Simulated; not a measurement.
# Na2Si2Al2, PBE: a self-consistent calculation at fixed positions

Program: an electronic-structure code (development build), plane waves with its own PAW datasets. The cell is a known structure type with other elements put in, at an estimated volume. It was generated, and needn't be a real material.

## Input

Lengths are in Å, energies in eV and positions fractional. Keys for the starting density, mixing and convergence are left out.

```yaml
crystal:
  lattice:
    - [4.094481, 0.0, 0.0]
    - [0.0, 4.094481, 0.0]
    - [0.0, 0.0, 7.303004]
  atoms:
    - { symbol: Na, position: [0.25, 0.25, 0.618] }
    - { symbol: Na, position: [0.75, 0.75, 0.382] }
    - { symbol: Si, position: [0.25, 0.25, 0.217] }
    - { symbol: Si, position: [0.75, 0.75, 0.783] }
    - { symbol: Al, position: [0.75, 0.25, 0.0] }
    - { symbol: Al, position: [0.25, 0.75, 0.0] }
kpoints:
  mp_grid: { grid: [5, 5, 3], shift: [0.0, 0.0, 0.0] }
magnetization:
  spin_polarized: false
scf:
  occupations: { method: fermi_dirac }
  lower_state_search: "off"
hamiltonian:
  pseudopotentials: { kind: paw }
  xc: pbe
basis:
  ecutwfc: 420
```

## Result

- Free energy: -5319.9543 eV per cell, -886.6591 eV per atom (its zero depends on the PAW datasets)
- Energy extrapolated to zero smearing: -5319.9277 eV per cell
- Valence electrons: 32
- k-points at the start of the run: 12
- Spin: not polarised

Electrons near each atom are the smooth valence density's integral over a sphere (radii in Å: Na 1.40, Si 1.40, Al 1.40). The spheres may overlap, only waves up to 11 Å⁻¹ are summed, and the values aren't ionic charges.

| Atom | Electrons |
|---|---|
| Na 1 | 8.30 |
| Na 2 | 8.30 |
| Si 3 | 3.33 |
| Si 4 | 3.33 |
| Al 5 | 2.15 |
| Al 6 | 2.15 |

Long-wave Fourier components of the smooth valence density, as its integral over the cell times exp(-iG·r), in electrons:

| h k l | d, Å | Re | Im |
|---|---|---|---|
| 0 0 1 | 7.303 | -6.37 | 0.00 |
| 0 0 2 | 3.651 | -0.11 | 0.00 |
| 0 1 1 | 3.571 | 6.22 | 0.00 |
| 0 1 -1 | 3.571 | -6.22 | 0.00 |
| 1 0 1 | 3.571 | 6.22 | 0.00 |
| 1 0 -1 | 3.571 | -6.22 | 0.00 |
| 1 1 0 | 2.895 | -14.3 | 0.00 |
| 1 -1 0 | 2.895 | 14.3 | 0.00 |
| 0 1 2 | 2.725 | -13.4 | 0.00 |
| 0 1 -2 | 2.725 | 13.4 | 0.00 |
| 1 0 2 | 2.725 | -13.4 | 0.00 |
| 1 0 -2 | 2.725 | 13.4 | 0.00 |
| 1 1 1 | 2.691 | 9.60 | 0.00 |
| 1 1 -1 | 2.691 | 9.60 | 0.00 |

This state isn't known to be the ground state.
